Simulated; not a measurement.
# Au3Y, PBEsol: a self-consistent calculation at fixed positions

Program: an electronic-structure code (development build), plane waves with its own PAW datasets. The cell is a known structure type with other elements put in, at an estimated volume. It was generated, and needn't be a real material.

## Input

Lengths are in Å, energies in eV and positions fractional. Keys for the starting density, mixing and convergence are left out.

```yaml
crystal:
  lattice:
    - [4.308293, 0.0, 0.0]
    - [0.0, 4.308293, 0.0]
    - [0.0, 0.0, 4.308293]
  atoms:
    - { symbol: Au, position: [0.0, 0.5, 0.5] }
    - { symbol: Au, position: [0.5, 0.0, 0.5] }
    - { symbol: Au, position: [0.5, 0.5, 0.0] }
    - { symbol: "Y", position: [0.0, 0.0, 0.0] }
kpoints:
  mp_grid: { grid: [4, 4, 4], shift: [0.0, 0.0, 0.0] }
magnetization:
  spin_polarized: false
scf:
  occupations: { method: gaussian, width: 0.0457 }
  lower_state_search: "off"
hamiltonian:
  pseudopotentials: { kind: paw }
  xc: pbesol
basis:
  ecutwfc: 420
```

## Result

- Free energy: -42818.6892 eV per cell, -10704.6723 eV per atom (its zero depends on the PAW datasets)
- Energy extrapolated to zero smearing: -42818.6871 eV per cell
- Valence electrons: 68
- k-points at the start of the run: 10
- Spin: not polarised

Electrons near each atom are the smooth valence density's integral over a sphere (radii in Å: Au 1.40, Y 1.40). The spheres may overlap, only waves up to 11 Å⁻¹ are summed, and the values aren't ionic charges.

| Atom | Electrons |
|---|---|
| Au 1 | 17.84 |
| Au 2 | 17.84 |
| Au 3 | 17.84 |
| Y 4 | 8.86 |

Long-wave Fourier components of the smooth valence density, as the integral over the cell of the density times exp(-iG·r), in electrons:

| h k l | d, Å | Re | Im |
|---|---|---|---|
| 0 0 1 | 4.308 | -7.65 | 0.00 |
| 0 1 0 | 4.308 | -7.65 | 0.00 |
| 1 0 0 | 4.308 | -7.65 | 0.00 |
| 0 1 1 | 3.046 | -6.56 | 0.00 |
| 0 1 -1 | 3.046 | -6.56 | 0.00 |
| 1 0 1 | 3.046 | -6.56 | 0.00 |
| 1 0 -1 | 3.046 | -6.56 | 0.00 |
| 1 1 0 | 3.046 | -6.56 | 0.00 |
| 1 -1 0 | 3.046 | -6.56 | 0.00 |
| 1 1 1 | 2.487 | 32.9 | 0.00 |
| 1 1 -1 | 2.487 | 32.9 | 0.00 |
| 1 -1 1 | 2.487 | 32.9 | 0.00 |
| 1 -1 -1 | 2.487 | 32.9 | 0.00 |
| 0 0 2 | 2.154 | 27.0 | 0.00 |

This state isn't known to be the ground state.
